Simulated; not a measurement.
# Cu2Ba2Te6Y2, a composed functional: a self-consistent calculation at fixed positions

Program: an electronic-structure code (development build), plane waves with its own PAW datasets. The cell matches entry 1522271 of the Crystallography Open Database, at 0.982 times its volume per atom.

## Input

Lengths are in Å, energies in eV and positions fractional. Keys for the starting density, mixing and convergence are left out.

```yaml
crystal:
  lattice:
    - [4.374808, 0.0, 0.0]
    - [2.187404, -7.309239, 0.0]
    - [0.0, 0.0, -11.219826]
  atoms:
    - { symbol: Cu, position: [0.4673, 0.0654, 0.75] }
    - { symbol: Cu, position: [0.5327, 0.9346, 0.25] }
    - { symbol: Ba, position: [0.74997, 0.50006, 0.75] }
    - { symbol: Ba, position: [0.25003, 0.49994, 0.25] }
    - { symbol: Te, position: [0.3622, 0.2756, 0.94085] }
    - { symbol: Te, position: [0.6378, 0.7244, 0.44085] }
    - { symbol: Te, position: [0.6378, 0.7244, 0.05915] }
    - { symbol: Te, position: [0.3622, 0.2756, 0.55915] }
    - { symbol: "Y", position: [0.0, 0.0, 0.0] }
    - { symbol: "Y", position: [0.0, 0.0, 0.5] }
    - { symbol: Te, position: [0.07094, 0.85812, 0.75] }
    - { symbol: Te, position: [0.92906, 0.14188, 0.25] }
kpoints:
  mp_grid: { grid: [4, 3, 2], shift: [0.0, 0.0, 0.5] }
magnetization:
  spin_polarized: false
scf:
  occupations: { method: fermi_dirac, width: 0.1045 }
  lower_state_search: "off"
hamiltonian:
  pseudopotentials: { kind: paw }
  xc: { exchange: { rpbe: 0.65, pbe: 0.35 }, correlation: lda }
basis:
  ecutwfc: 420
```

## Result

- Free energy: -75440.1663 eV per cell, -6286.6805 eV per atom (its zero depends on the PAW datasets)
- Energy extrapolated to zero smearing: -75440.1646 eV per cell
- Valence electrons: 176
- k-points at the start of the run: 7
- Spin: not polarised

Electrons near each atom are the smooth valence density's integral over a sphere (radii in Å: Cu 1.40, Ba 1.40, Te 1.40, Y 1.40). The spheres may overlap, only waves up to 11 Å⁻¹ are summed, and the values aren't ionic charges.

| Atom | Electrons |
|---|---|
| Cu 1 | 18.50 |
| Cu 2 | 18.50 |
| Ba 3 | 7.39 |
| Ba 4 | 7.39 |
| Te 5 | 14.33 |
| Te 6 | 14.33 |
| Te 7 | 14.33 |
| Te 8 | 14.33 |
| Y 9 | 8.85 |
| Y 10 | 8.85 |
| Te 11 | 14.39 |
| Te 12 | 14.39 |

Long-wave Fourier components of the smooth valence density, as its integral over the cell times exp(-iG·r), in electrons:

| h k l | d, Å | Re | Im |
|---|---|---|---|
| 0 1 0 | 7.309 | 44.7 | 0.00 |
| 0 1 1 | 6.124 | 12.5 | 0.00 |
| 0 1 -1 | 6.124 | -12.5 | 0.00 |
| 0 0 2 | 5.610 | -19.0 | 0.00 |
| 0 1 2 | 4.450 | -25.6 | 0.00 |
| 0 1 -2 | 4.450 | -25.6 | 0.00 |
| 1 0 0 | 4.191 | -27.5 | 0.00 |
| 1 1 0 | 4.191 | -27.5 | 0.00 |
| 1 0 1 | 3.926 | 19.3 | 0.00 |
| 1 0 -1 | 3.926 | -19.3 | 0.00 |
| 1 1 1 | 3.926 | -19.3 | 0.00 |
| 1 1 -1 | 3.926 | 19.3 | 0.00 |
| 0 2 0 | 3.655 | -3.17 | 0.00 |
| 0 2 1 | 3.475 | -3.10 | 0.00 |

This state isn't known to be the ground state.
